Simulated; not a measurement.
# Ta8, r2SCAN: a self-consistent calculation at fixed positions

Program: an electronic-structure code (development build), plane waves with its own PAW datasets. The cell is strained, with displaced atoms. It was generated, and needn't be a real material.

## Input

Lengths are in Å, energies in eV and positions fractional. Keys for the starting density, mixing and convergence are left out.

```yaml
crystal:
  lattice:
    - [-1.642724, 1.638148, 5.106415]
    - [4.97124, -1.677471, 1.729602]
    - [1.649622, 4.967266, 1.68683]
  atoms:
    - { symbol: Ta, position: [0.9937, 0.982335, 0.01505] }
    - { symbol: Ta, position: [0.491249, 0.003188, 0.530529] }
    - { symbol: Ta, position: [0.756471, 0.512726, 0.198326] }
    - { symbol: Ta, position: [0.232747, 0.51592, 0.738786] }
    - { symbol: Ta, position: [0.139061, 0.240152, 0.365664] }
    - { symbol: Ta, position: [0.625486, 0.223344, 0.847827] }
    - { symbol: Ta, position: [0.370888, 0.746845, 0.143302] }
    - { symbol: Ta, position: [0.8893, 0.733747, 0.586471] }
kpoints:
  mp_grid: { grid: [4, 4, 4], shift: [0.5, 0.5, 0.5] }
magnetization:
  spin_polarized: false
scf:
  occupations: { method: fermi_dirac }
  lower_state_search: "off"
hamiltonian:
  pseudopotentials: { kind: paw }
  xc: r2scan
basis:
  ecutwfc: 500
```

## Result

- Free energy: -79553.4217 eV per cell, -9944.1777 eV per atom (its zero depends on the PAW datasets)
- Energy extrapolated to zero smearing: -79553.2684 eV per cell
- Valence electrons: 104
- k-points at the start of the run: 32
- Spin: not polarised

Electrons near each atom are the smooth valence density's integral over a sphere (radii in Å: Ta 1.40). The spheres may overlap, only waves up to 11 Å⁻¹ are summed, and the values aren't ionic charges.

| Atom | Electrons |
|---|---|
| Ta 1 | 11.26 |
| Ta 2 | 11.38 |
| Ta 3 | 11.32 |
| Ta 4 | 11.27 |
| Ta 5 | 11.23 |
| Ta 6 | 11.33 |
| Ta 7 | 11.34 |
| Ta 8 | 11.30 |

Long-wave Fourier components of the smooth valence density, as its integral over the cell times exp(-iG·r), in electrons:

| h k l | d, Å | Re | Im |
|---|---|---|---|
| 0 1 0 | 5.459 | 1.15 | 2.94 |
| 1 0 0 | 4.956 | 1.64 | -1.52 |
| 0 0 1 | 4.850 | -0.60 | -0.49 |
| 1 0 1 | 4.736 | -0.35 | 0.65 |
| 1 -1 0 | 3.917 | -2.90 | -2.42 |
| 0 1 1 | 3.902 | 1.81 | 1.00 |
| 1 1 1 | 3.608 | -1.37 | -3.26 |
| 1 -1 1 | 3.548 | 0.41 | -7.31 |
| 1 1 0 | 3.464 | -2.03 | 2.12 |
| 0 1 -1 | 3.401 | -3.32 | -0.70 |
| 1 0 -1 | 2.864 | 1.01 | 4.61 |
| 2 0 1 | 2.794 | 2.00 | 1.18 |
| 1 0 2 | 2.737 | 5.81 | 3.51 |
| 0 2 0 | 2.730 | 0.15 | -5.06 |

This state isn't known to be the ground state.
